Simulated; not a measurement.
# Au2Cl6Cs2, PBE: a self-consistent calculation at fixed positions

Program: an electronic-structure code (development build), plane waves with its own PAW datasets. The cell is a known structure type with other elements put in, at an estimated volume. It was generated, and needn't be a real material.

## Input

Lengths are in Å, energies in eV and positions fractional. Keys for the starting density, mixing and convergence are left out.

```yaml
crystal:
  lattice:
    - [0.0, 7.460069, 0.0]
    - [7.460069, 0.0, 0.0]
    - [3.730034, 3.730034, -5.43598]
  atoms:
    - { symbol: Au, position: [0.0, 0.0, 0.0] }
    - { symbol: Au, position: [0.5, 0.5, 0.0] }
    - { symbol: Cl, position: [0.222, 0.222, 0.0] }
    - { symbol: Cl, position: [0.222, 0.778, 0.0] }
    - { symbol: Cl, position: [0.778, 0.778, 0.0] }
    - { symbol: Cl, position: [0.778, 0.222, 0.0] }
    - { symbol: Cl, position: [0.7122, 0.7122, 0.5756] }
    - { symbol: Cl, position: [0.2878, 0.2878, 0.4244] }
    - { symbol: Cs, position: [0.75, 0.25, 0.5] }
    - { symbol: Cs, position: [0.25, 0.75, 0.5] }
kpoints:
  mp_grid: { grid: [3, 3, 4], shift: [0.5, 0.5, 0.5] }
magnetization:
  spin_polarized: false
scf:
  occupations: { method: fermi_dirac }
  lower_state_search: "off"
hamiltonian:
  pseudopotentials: { kind: paw }
  xc: pbe
basis:
  ecutwfc: 420
```

## Result

- Free energy: -44127.8336 eV per cell, -4412.7834 eV per atom (its zero depends on the PAW datasets)
- Energy extrapolated to zero smearing: -44127.8329 eV per cell
- Valence electrons: 98
- k-points at the start of the run: 12
- Spin: not polarised

Electrons near each atom are the smooth valence density's integral over a sphere (radii in Å: Au 1.40, Cl 1.28, Cs 1.40). The spheres may overlap, only waves up to 11 Å⁻¹ are summed, and the values aren't ionic charges.

| Atom | Electrons |
|---|---|
| Au 1 | 17.94 |
| Au 2 | 17.83 |
| Cl 3 | 6.22 |
| Cl 4 | 6.22 |
| Cl 5 | 6.22 |
| Cl 6 | 6.22 |
| Cl 7 | 6.25 |
| Cl 8 | 6.25 |
| Cs 9 | 6.68 |
| Cs 10 | 6.68 |

Long-wave Fourier components of the smooth valence density, as its integral over the cell times exp(-iG·r), in electrons:

| h k l | d, Å | Re | Im |
|---|---|---|---|
| 0 1 0 | 6.151 | 1.28 | 0.00 |
| 0 1 1 | 6.151 | 1.28 | 0.00 |
| 1 0 0 | 6.151 | 1.28 | 0.00 |
| 1 0 1 | 6.151 | 1.28 | 0.00 |
| 0 0 1 | 5.436 | 32.5 | 0.00 |
| 1 1 1 | 5.275 | 31.8 | 0.00 |
| 1 -1 0 | 5.275 | 31.8 | 0.00 |
| 1 1 2 | 3.786 | 28.6 | 0.00 |
| 1 -1 1 | 3.786 | 28.6 | 0.00 |
| 1 -1 -1 | 3.786 | 28.6 | 0.00 |
| 1 1 0 | 3.786 | 28.6 | 0.00 |
| 0 2 1 | 3.730 | 27.9 | 0.00 |
| 2 0 1 | 3.730 | 27.9 | 0.00 |
| 0 1 2 | 3.260 | 7.75 | 0.00 |

This state isn't known to be the ground state.
